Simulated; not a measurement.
# Cu6S8P2, PBE: a self-consistent calculation at fixed positions

Program: an electronic-structure code (development build), plane waves with its own PAW datasets. The cell is a slab in vacuum. It was generated, and needn't be a real material.

## Input

Lengths are in Å, energies in eV and positions fractional. Keys for the starting density, mixing and convergence are left out.

```yaml
crystal:
  lattice:
    - [6.158542, 0.0, 0.0]
    - [-0.07048, 6.597604, 0.0]
    - [0.0, 0.0, 22.80960241]
  atoms:
    - { symbol: Cu, position: [0.499088, 0.175507, 0.54261494] }
    - { symbol: Cu, position: [0.999474, 0.824771, 0.37414192] }
    - { symbol: S, position: [0.384238, 0.344217, 0.62343713] }
    - { symbol: S, position: [0.88095, 0.680499, 0.6234962] }
    - { symbol: S, position: [0.890255, 0.672299, 0.45958252] }
    - { symbol: S, position: [0.368641, 0.340175, 0.45554121] }
    - { symbol: P, position: [0.020865, 0.81729, 0.54244013] }
    - { symbol: P, position: [0.491426, 0.178617, 0.37265007] }
    - { symbol: Cu, position: [0.999492, 0.345751, 0.62358639] }
    - { symbol: Cu, position: [0.511768, 0.672735, 0.62734993] }
    - { symbol: Cu, position: [0.495529, 0.677924, 0.45345151] }
    - { symbol: Cu, position: [0.001854, 0.340939, 0.45881465] }
    - { symbol: S, position: [0.363111, 0.833847, 0.546321] }
    - { symbol: S, position: [0.87112, 0.175291, 0.37646948] }
    - { symbol: S, position: [0.890472, 0.147015, 0.53960092] }
    - { symbol: S, position: [0.377629, 0.863269, 0.37395035] }
kpoints:
  mp_grid: { grid: [3, 3, 1], shift: [0.0, 0.0, 0.0] }
magnetization:
  spin_polarized: false
scf:
  occupations: { method: methfessel_paxton, width: 0.1316 }
  lower_state_search: "off"
hamiltonian:
  pseudopotentials: { kind: paw }
  xc: pbe
efield:
  axis: 3
  dipole_correction: true
basis:
  ecutwfc: 420
```

## Result

- Free energy: -48478.9803 eV per cell, -3029.9363 eV per atom (its zero depends on the PAW datasets)
- Energy extrapolated to zero smearing: -48478.9813 eV per cell
- Valence electrons: 172
- k-points at the start of the run: 5
- Spin: not polarised

Electrons near each atom are the smooth valence density's integral over a sphere (radii in Å: Cu 1.40, S 1.32, P 1.39). The spheres may overlap, only waves up to 11 Å⁻¹ are summed, and the values aren't ionic charges.

| Atom | Electrons |
|---|---|
| Cu 1 | 18.52 |
| Cu 2 | 18.37 |
| S 3 | 5.27 |
| S 4 | 5.32 |
| S 5 | 5.39 |
| S 6 | 5.36 |
| P 7 | 4.73 |
| P 8 | 4.39 |
| Cu 9 | 18.34 |
| Cu 10 | 18.49 |
| Cu 11 | 18.49 |
| Cu 12 | 18.73 |
| S 13 | 5.44 |
| S 14 | 5.23 |
| S 15 | 5.31 |
| S 16 | 5.35 |

Long-wave Fourier components of the smooth valence density, as its integral over the cell times exp(-iG·r), in electrons:

| h k l | d, Å | Re | Im |
|---|---|---|---|
| 0 0 1 | 22.810 | -142 | 5.81 |
| 0 0 2 | 11.405 | 70.7 | -6.39 |
| 0 0 3 | 7.603 | 2.05 | -0.38 |
| 0 1 0 | 6.598 | -15.3 | 2.11 |
| 0 1 1 | 6.338 | 23.4 | -15.5 |
| 0 1 -1 | 6.338 | 1.93 | 19.0 |
| 1 0 0 | 6.158 | 0.69 | -1.08 |
| 1 0 1 | 5.945 | 1.34 | -11.8 |
| 1 0 -1 | 5.945 | 3.21 | 14.3 |
| 0 1 2 | 5.711 | -23.7 | 8.02 |
| 0 1 -2 | 5.711 | 11.1 | -29.5 |
| 0 0 4 | 5.702 | -40.1 | 12.1 |
| 1 0 2 | 5.419 | -8.07 | 18.2 |
| 1 0 -2 | 5.419 | -10.6 | -21.4 |

This state isn't known to be the ground state.
